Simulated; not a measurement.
# Sb2Te4Cu, a composed functional: a self-consistent calculation at fixed positions

Program: an electronic-structure code (development build), plane waves with its own PAW datasets. The cell is a known structure type with other elements put in, then strained and with its atoms displaced. It was generated, and needn't be a real material.

## Input

Lengths are in Å, energies in eV and positions fractional. Keys for the starting density, mixing and convergence are left out.

```yaml
crystal:
  lattice:
    - [4.244282, -0.017668, 0.004256]
    - [-2.137442, 3.549686, 0.019198]
    - [-2.113516, 1.268536, 13.379422]
  atoms:
    - { symbol: Sb, position: [0.42428, 0.547151, 0.293863] }
    - { symbol: Sb, position: [0.559043, 0.493398, 0.692758] }
    - { symbol: Te, position: [0.142863, 0.841659, 0.440563] }
    - { symbol: Te, position: [0.851416, 0.142248, 0.563919] }
    - { symbol: Cu, position: [0.960084, 0.007503, 0.997958] }
    - { symbol: Te, position: [0.289419, 0.725729, 0.859711] }
    - { symbol: Te, position: [0.696553, 0.304069, 0.163789] }
kpoints:
  mp_grid: { grid: [5, 5, 2], shift: [0.5, 0.0, 0.5] }
magnetization:
  spin_polarized: false
scf:
  occupations: { method: fermi_dirac }
  lower_state_search: "off"
hamiltonian:
  pseudopotentials: { kind: paw }
  xc: { exchange: { b88: 0.71, rpw86: 0.29 }, correlation: pbe }
basis:
  ecutwfc: 420
```

## Result

- Free energy: -47705.1132 eV per cell, -6815.0162 eV per atom (its zero depends on the PAW datasets)
- Energy extrapolated to zero smearing: -47705.0494 eV per cell
- Valence electrons: 113
- k-points at the start of the run: 25
- Spin: not polarised

Electrons near each atom are the smooth valence density's integral over a sphere (radii in Å: Sb 1.40, Te 1.40, Cu 1.40). The spheres may overlap, only waves up to 11 Å⁻¹ are summed, and the values aren't ionic charges.

| Atom | Electrons |
|---|---|
| Sb 1 | 13.00 |
| Sb 2 | 13.02 |
| Te 3 | 14.19 |
| Te 4 | 14.21 |
| Cu 5 | 17.99 |
| Te 6 | 13.96 |
| Te 7 | 14.06 |

Long-wave Fourier components of the smooth valence density, as its integral over the cell times exp(-iG·r), in electrons:

| h k l | d, Å | Re | Im |
|---|---|---|---|
| 0 0 1 | 13.374 | -1.13 | -1.04 |
| 0 0 2 | 6.687 | 7.55 | -0.42 |
| 0 0 3 | 4.458 | 2.43 | 8.52 |
| 1 -1 -1 | 3.640 | 11.1 | 1.60 |
| 1 0 0 | 3.615 | 3.66 | 2.88 |
| 1 -1 0 | 3.592 | 6.90 | 5.19 |
| 1 0 -1 | 3.564 | 2.86 | 1.29 |
| 0 1 0 | 3.523 | 3.31 | 2.87 |
| 0 1 1 | 3.494 | 0.30 | 1.75 |
| 1 -1 -2 | 3.438 | 5.45 | 8.07 |
| 1 0 1 | 3.419 | 7.57 | 3.38 |
| 0 0 4 | 3.343 | 5.89 | 6.39 |
| 0 1 -1 | 3.326 | 13.9 | -2.77 |
| 1 -1 1 | 3.320 | -1.07 | 4.74 |

This state isn't known to be the ground state.
